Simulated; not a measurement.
# Sr13Co, a composed functional +U: a self-consistent calculation at fixed positions

Program: an electronic-structure code (development build), plane waves with its own PAW datasets. The cell is a known structure type with other elements put in, at an estimated volume. It was generated, and needn't be a real material.

## Input

Lengths are in Å, energies in eV and positions fractional. Keys for the starting density, mixing and convergence are left out.

```yaml
crystal:
  lattice:
    - [4.677134, 4.809161, 5.103761]
    - [4.677134, -4.809161, 5.103761]
    - [3.815327, 0.0, -5.103761]
  atoms:
    - { symbol: Sr, position: [0.3755, 0.7805, 0.322] }
    - { symbol: Sr, position: [0.2195, 0.6245, 0.678] }
    - { symbol: Sr, position: [0.6245, 0.2195, 0.678] }
    - { symbol: Sr, position: [0.7805, 0.3755, 0.322] }
    - { symbol: Co, position: [0.0, 0.0, 0.5] }
    - { symbol: Sr, position: [0.353, 0.0, 0.8] }
    - { symbol: Sr, position: [0.0, 0.647, 0.2] }
    - { symbol: Sr, position: [0.647, 0.0, 0.2] }
    - { symbol: Sr, position: [0.0, 0.353, 0.8] }
    - { symbol: Sr, position: [0.219, 0.219, 0.361] }
    - { symbol: Sr, position: [0.781, 0.781, 0.639] }
    - { symbol: Sr, position: [0.611, 0.611, 0.93] }
    - { symbol: Sr, position: [0.389, 0.389, 0.07] }
    - { symbol: Sr, position: [0.0, 0.0, 0.0] }
kpoints:
  mp_grid: { grid: [3, 3, 3], shift: [0.5, 0.5, 0.0] }
magnetization:
  spin_polarized: false
scf:
  occupations: { method: fermi_dirac }
  lower_state_search: "off"
hamiltonian:
  pseudopotentials: { kind: paw }
  xc: { exchange: rpw86, correlation: vwn5 }
  hubbard:
    projectors: all-electron-ortho-atomic
    sites: [{ species: Co, l: d, u_eff: 1.15 }]
basis:
  ecutwfc: 420
```

## Result

- Free energy: -52294.5146 eV per cell, -3735.3225 eV per atom (its zero depends on the PAW datasets)
- Energy extrapolated to zero smearing: -52294.2261 eV per cell
- Valence electrons: 147
- k-points at the start of the run: 10
- Spin: not polarised

Electrons near each atom are the smooth valence density's integral over a sphere (radii in Å: Sr 1.40, Co 1.39). The spheres may overlap, only waves up to 11 Å⁻¹ are summed, and the values aren't ionic charges.

| Atom | Electrons |
|---|---|
| Sr 1 | 8.22 |
| Sr 2 | 8.22 |
| Sr 3 | 8.22 |
| Sr 4 | 8.22 |
| Co 5 | 16.45 |
| Sr 6 | 8.27 |
| Sr 7 | 8.27 |
| Sr 8 | 8.27 |
| Sr 9 | 8.27 |
| Sr 10 | 8.24 |
| Sr 11 | 8.24 |
| Sr 12 | 8.31 |
| Sr 13 | 8.31 |
| Sr 14 | 8.23 |

Eigenvalues of the Hubbard occupation matrices (for one spin):

- Co 5 3d: 0.83 0.84 0.85 0.85 0.85

Long-wave Fourier components of the smooth valence density, as its integral over the cell times exp(-iG·r), in electrons:

| h k l | d, Å | Re | Im |
|---|---|---|---|
| 0 1 0 | 7.854 | 12.9 | 0.00 |
| 1 0 0 | 7.854 | 12.9 | 0.00 |
| 1 1 0 | 6.802 | 10.3 | 0.00 |
| 0 0 1 | 6.261 | -7.69 | 0.00 |
| 0 1 -1 | 5.174 | -14.7 | 0.00 |
| 1 0 -1 | 5.174 | -14.7 | 0.00 |
| 1 1 -1 | 5.104 | -11.8 | 0.00 |
| 1 -1 0 | 4.809 | 10.1 | 0.00 |
| 1 0 1 | 4.658 | -14.8 | 0.00 |
| 0 1 1 | 4.658 | -14.8 | 0.00 |
| 1 1 1 | 4.231 | -7.65 | 0.00 |
| 1 2 0 | 4.102 | 8.34 | 0.00 |
| 2 1 0 | 4.102 | 8.34 | 0.00 |
| 0 2 0 | 3.927 | 8.85 | 0.00 |

This state isn't known to be the ground state.
